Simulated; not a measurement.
# CRb, r2SCAN: a self-consistent calculation at fixed positions

Program: an electronic-structure code (development build), plane waves with its own PAW datasets. The system is an isolated atom, molecule or cluster in a periodic box.

## Input

Lengths are in Å, energies in eV and positions fractional. Keys for the starting density, mixing and convergence are left out.

```yaml
crystal:
  lattice:
    - [10.546907, 0.0, 0.0]
    - [0.0, 9.161527, 0.0]
    - [0.0, 0.0, 11.459613]
  atoms:
    - { symbol: C, position: [0.592213954, 0.472011853, 0.610159462], spin: 0.5 }
    - { symbol: Rb, position: [0.407786046, 0.527988147, 0.389840538], spin: 0.5 }
kpoints:
  mp_grid: { grid: [1, 1, 1], shift: [0.0, 0.0, 0.0] }
magnetization:
  spin_polarized: true
scf:
  occupations: { method: gaussian, width: 0.0148 }
hamiltonian:
  pseudopotentials: { kind: paw }
  xc: r2scan
basis:
  ecutwfc: 500
```

## Result

- Free energy: -3523.4402 eV per cell, -1761.7201 eV per atom (its zero depends on the PAW datasets)
- Energy extrapolated to zero smearing: -3523.4402 eV per cell
- Valence electrons: 13
- k-points at the start of the run: 1
- Spin: collinear
- Total spin moment of the cell: about 3.0 μB

Electrons near each atom are the smooth valence density's integral over a sphere (radii in Å: C 1.06, Rb 1.40). The spheres may overlap, only waves up to 11 Å⁻¹ are summed, and the values aren't ionic charges. The spin moments are the program's own, from other spheres that don't overlap.

| Atom | Electrons | Spin moment, μB |
|---|---|---|
| C 1 | 3.08 | 2.26 |
| Rb 2 | 7.43 | 0.03 |

Long-wave Fourier components of the smooth valence density, as its integral over the cell times exp(-iG·r), in electrons:

| h k l | d, Å | Re | Im |
|---|---|---|---|
| 0 0 1 | 11.460 | -9.53 | -2.13 |
| 1 0 0 | 10.547 | -10.2 | -1.82 |
| 0 1 0 | 9.162 | -11.8 | 0.58 |
| 1 0 1 | 7.760 | 3.52 | 3.02 |
| 1 0 -1 | 7.760 | 11.5 | -0.37 |
| 0 1 1 | 7.156 | 9.89 | 1.60 |
| 0 1 -1 | 7.156 | 7.39 | -2.43 |
| 1 1 0 | 6.917 | 10.4 | 1.26 |
| 1 -1 0 | 6.917 | 8.22 | 2.18 |
| 1 1 1 | 5.921 | -4.95 | -2.72 |
| 1 1 -1 | 5.921 | -10.3 | 0.89 |
| 1 -1 1 | 5.921 | -1.41 | -2.97 |
| 1 -1 -1 | 5.921 | -10.7 | -0.19 |
| 0 0 2 | 5.730 | 2.04 | 2.95 |

This state isn't known to be the ground state.
